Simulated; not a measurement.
# F9Al4O, r2SCAN: a self-consistent calculation at fixed positions

Program: an electronic-structure code (development build), plane waves with its own PAW datasets. The cell is a crystal's, with a point defect. It was generated, and needn't be a real material.

## Input

Lengths are in Å, energies in eV and positions fractional. Keys for the starting density, mixing and convergence are left out.

```yaml
crystal:
  lattice:
    - [-0.005038, 4.562337, -0.055122]
    - [-8.083779, -2.335666, 5.281228]
    - [1.708348, -0.065224, 5.296524]
  atoms:
    - { symbol: F, position: [0.781984, 0.54249, 0.838931] }
    - { symbol: F, position: [0.238944, 0.46424, 0.15406] }
    - { symbol: Al, position: [0.823614, 0.682555, 0.224377] }
    - { symbol: Al, position: [0.152281, 0.309495, 0.788741] }
    - { symbol: F, position: [0.893237, 0.827455, 0.643295] }
    - { symbol: F, position: [0.083066, 0.17324, 0.35295] }
    - { symbol: F, position: [0.479341, 0.082201, 0.676781] }
    - { symbol: F, position: [0.437671, 0.922136, 0.320765] }
    - { symbol: Al, position: [0.637547, 0.240571, 0.083331] }
    - { symbol: Al, position: [0.377691, 0.770225, 0.926607] }
    - { symbol: F, position: [0.6746, 0.384861, 0.458412] }
    - { symbol: F, position: [0.315951, 0.622549, 0.515644] }
    - { symbol: F, position: [0.982925, 0.002331, 0.000243] }
    - { symbol: O, position: [0.431221, 0.570149, 0.806785] }
kpoints:
  mp_grid: { grid: [4, 2, 4], shift: [0.0, 0.5, 0.5] }
magnetization:
  spin_polarized: false
scf:
  occupations: { method: fermi_dirac, width: 0.0869 }
  lower_state_search: "off"
hamiltonian:
  pseudopotentials: { kind: paw }
  xc: r2scan
total_charge: 1
basis:
  ecutwfc: 500
```

## Result

- Free energy: -9995.9621 eV per cell, -713.9973 eV per atom (its zero depends on the PAW datasets)
- Energy extrapolated to zero smearing: -9995.7859 eV per cell
- Valence electrons: 80
- k-points at the start of the run: 16
- Spin: not polarised

Electrons near each atom are the smooth valence density's integral over a sphere (radii in Å: F 0.96, Al 1.40, O 0.95). The spheres may overlap, only waves up to 11 Å⁻¹ are summed, and the values aren't ionic charges.

| Atom | Electrons |
|---|---|
| F 1 | 6.52 |
| F 2 | 6.52 |
| Al 3 | 1.23 |
| Al 4 | 1.19 |
| F 5 | 6.51 |
| F 6 | 6.49 |
| F 7 | 6.44 |
| F 8 | 6.45 |
| Al 9 | 1.16 |
| Al 10 | 1.20 |
| F 11 | 6.56 |
| F 12 | 6.54 |
| F 13 | 6.45 |
| O 14 | 5.25 |

Long-wave Fourier components of the smooth valence density, as its integral over the cell times exp(-iG·r), in electrons:

| h k l | d, Å | Re | Im |
|---|---|---|---|
| 0 1 0 | 9.309 | -4.38 | 2.55 |
| 0 0 1 | 5.371 | -7.91 | 3.67 |
| 0 1 1 | 5.288 | -10.1 | -3.24 |
| 0 2 0 | 4.654 | 17.7 | -4.47 |
| 1 -1 0 | 4.436 | 6.75 | 2.09 |
| 1 0 0 | 4.425 | -3.82 | -3.89 |
| 0 1 -1 | 4.202 | 6.83 | 3.88 |
| 0 2 1 | 4.084 | 22.3 | 0.94 |
| 1 -2 0 | 3.685 | 3.14 | -5.10 |
| 1 1 0 | 3.666 | 6.34 | -1.62 |
| 1 -1 -1 | 3.569 | -2.84 | -0.44 |
| 1 0 1 | 3.487 | -2.88 | -2.90 |
| 1 0 -1 | 3.348 | 20.1 | 4.00 |
| 1 -2 -1 | 3.317 | -15.9 | -2.05 |

This state isn't known to be the ground state.
